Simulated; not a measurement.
# SeSi, PBE: a self-consistent calculation at fixed positions

Program: an electronic-structure code (development build), plane waves with its own PAW datasets. The cell is a known structure type with other elements put in, then strained and with its atoms displaced. It was generated, and needn't be a real material.

## Input

Lengths are in Å, energies in eV and positions fractional. Keys for the starting density, mixing and convergence are left out.

```yaml
crystal:
  lattice:
    - [0.016749, 2.566588, 2.576014]
    - [2.60017, 0.012323, 2.58044]
    - [2.597068, 2.567912, 0.015425]
  atoms:
    - { symbol: Se, position: [0.993721, 0.096656, 0.822064] }
    - { symbol: Si, position: [0.608204, 0.4038, 0.492982] }
kpoints:
  mp_grid: { grid: [6, 6, 6], shift: [0.5, 0.0, 0.0] }
magnetization:
  spin_polarized: false
scf:
  occupations: { method: fermi_dirac }
  lower_state_search: "off"
hamiltonian:
  pseudopotentials: { kind: paw }
  xc: pbe
basis:
  ecutwfc: 420
```

## Result

- Free energy: -6101.8276 eV per cell, -3050.9138 eV per atom (its zero depends on the PAW datasets)
- Energy extrapolated to zero smearing: -6101.8197 eV per cell
- Valence electrons: 20
- k-points at the start of the run: 108
- Spin: not polarised

Electrons near each atom are the smooth valence density's integral over a sphere (radii in Å: Se 1.40, Si 1.40). The spheres may overlap, only waves up to 11 Å⁻¹ are summed, and the values aren't ionic charges.

| Atom | Electrons |
|---|---|
| Se 1 | 15.58 |
| Si 2 | 4.26 |

Long-wave Fourier components of the smooth valence density, as its integral over the cell times exp(-iG·r), in electrons:

| h k l | d, Å | Re | Im |
|---|---|---|---|
| 1 1 1 | 2.989 | 8.15 | 5.74 |
| 0 1 0 | 2.970 | 7.99 | -6.75 |
| 0 0 1 | 2.965 | 3.66 | 9.66 |
| 1 0 0 | 2.963 | 9.97 | 1.12 |
| 0 1 1 | 2.590 | 9.15 | 5.23 |
| 1 1 0 | 2.570 | 8.92 | -5.34 |
| 1 0 1 | 2.561 | 4.28 | 8.63 |
| 1 2 1 | 1.832 | 7.11 | -0.42 |
| 1 1 2 | 1.826 | -0.83 | 7.00 |
| 2 1 1 | 1.818 | 5.71 | 4.00 |
| 1 0 -1 | 1.817 | 3.32 | -6.22 |
| 1 -1 0 | 1.816 | 5.52 | 4.35 |
| 0 1 -1 | 1.810 | -1.23 | -6.93 |
| 1 2 2 | 1.565 | 2.96 | 5.31 |

This state isn't known to be the ground state.
